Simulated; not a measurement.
# EuCoO2, PBE0: a self-consistent calculation at fixed positions

Program: an electronic-structure code (development build), plane waves with its own PAW datasets. The cell is a known structure type with other elements put in, at an estimated volume. It was generated, and needn't be a real material.

## Input

Lengths are in Å, energies in eV and positions fractional. Keys for the starting density, mixing and convergence are left out.

```yaml
crystal:
  lattice:
    - [4.03705, 0.0, 0.0]
    - [0.0, 4.03705, 0.0]
    - [0.0, 0.0, 3.514843]
  atoms:
    - { symbol: Eu, position: [0.5, 0.5, 0.5], spin: 7.0 }
    - { symbol: Co, position: [0.0, 0.0, 0.0], spin: -3.0 }
    - { symbol: O, position: [0.5, 0.0, 0.0] }
    - { symbol: O, position: [0.0, 0.5, 0.0] }
kpoints:
  mp_grid: { grid: [5, 5, 5], shift: [0, 0, 0] }
magnetization:
  spin_polarized: true
scf:
  occupations: { method: methfessel_paxton, width: 0.0172 }
hamiltonian:
  pseudopotentials: { kind: paw }
  xc: pbe0
basis:
  ecutwfc: 420
```

## Result

- Free energy: -15029.2442 eV per cell, -3757.3110 eV per atom (its zero depends on the PAW datasets)
- Energy extrapolated to zero smearing: -15029.2442 eV per cell
- Valence electrons: 46
- k-points at the start of the run: 18
- Spin: collinear
- Total spin moment of the cell: about 4.0 μB

Electrons near each atom are the smooth valence density's integral over a sphere (radii in Å: Eu 1.40, Co 1.39, O 0.95). The spheres may overlap, only waves up to 11 Å⁻¹ are summed, and the values aren't ionic charges. The spin moments are the program's own, from other spheres that don't overlap.

| Atom | Electrons | Spin moment, μB |
|---|---|---|
| Eu 1 | 14.83 | 6.77 |
| Co 2 | 16.48 | -2.55 |
| O 3 | 5.70 | -0.16 |
| O 4 | 5.70 | -0.16 |

Long-wave Fourier components of the smooth valence density, as its integral over the cell times exp(-iG·r), in electrons:

| h k l | d, Å | Re | Im |
|---|---|---|---|
| 0 1 0 | 4.037 | 1.85 | 0.00 |
| 1 0 0 | 4.037 | 1.85 | 0.00 |
| 0 0 1 | 3.515 | 12.2 | 0.00 |
| 1 1 0 | 2.855 | 12.7 | 0.00 |
| 1 -1 0 | 2.855 | 12.7 | 0.00 |
| 0 1 1 | 2.651 | 20.4 | 0.00 |
| 0 1 -1 | 2.651 | 20.4 | 0.00 |
| 1 0 1 | 2.651 | 20.4 | 0.00 |
| 1 0 -1 | 2.651 | 20.4 | 0.00 |
| 1 1 1 | 2.216 | -3.61 | 0.00 |
| 1 1 -1 | 2.216 | -3.61 | 0.00 |
| 1 -1 1 | 2.216 | -3.60 | 0.00 |
| 1 -1 -1 | 2.216 | -3.60 | 0.00 |
| 0 2 0 | 2.018 | 22.0 | 0.00 |

This state isn't known to be the ground state. A hybrid can settle in a wrong state on a partly filled d or f shell, so these values are doubtful.
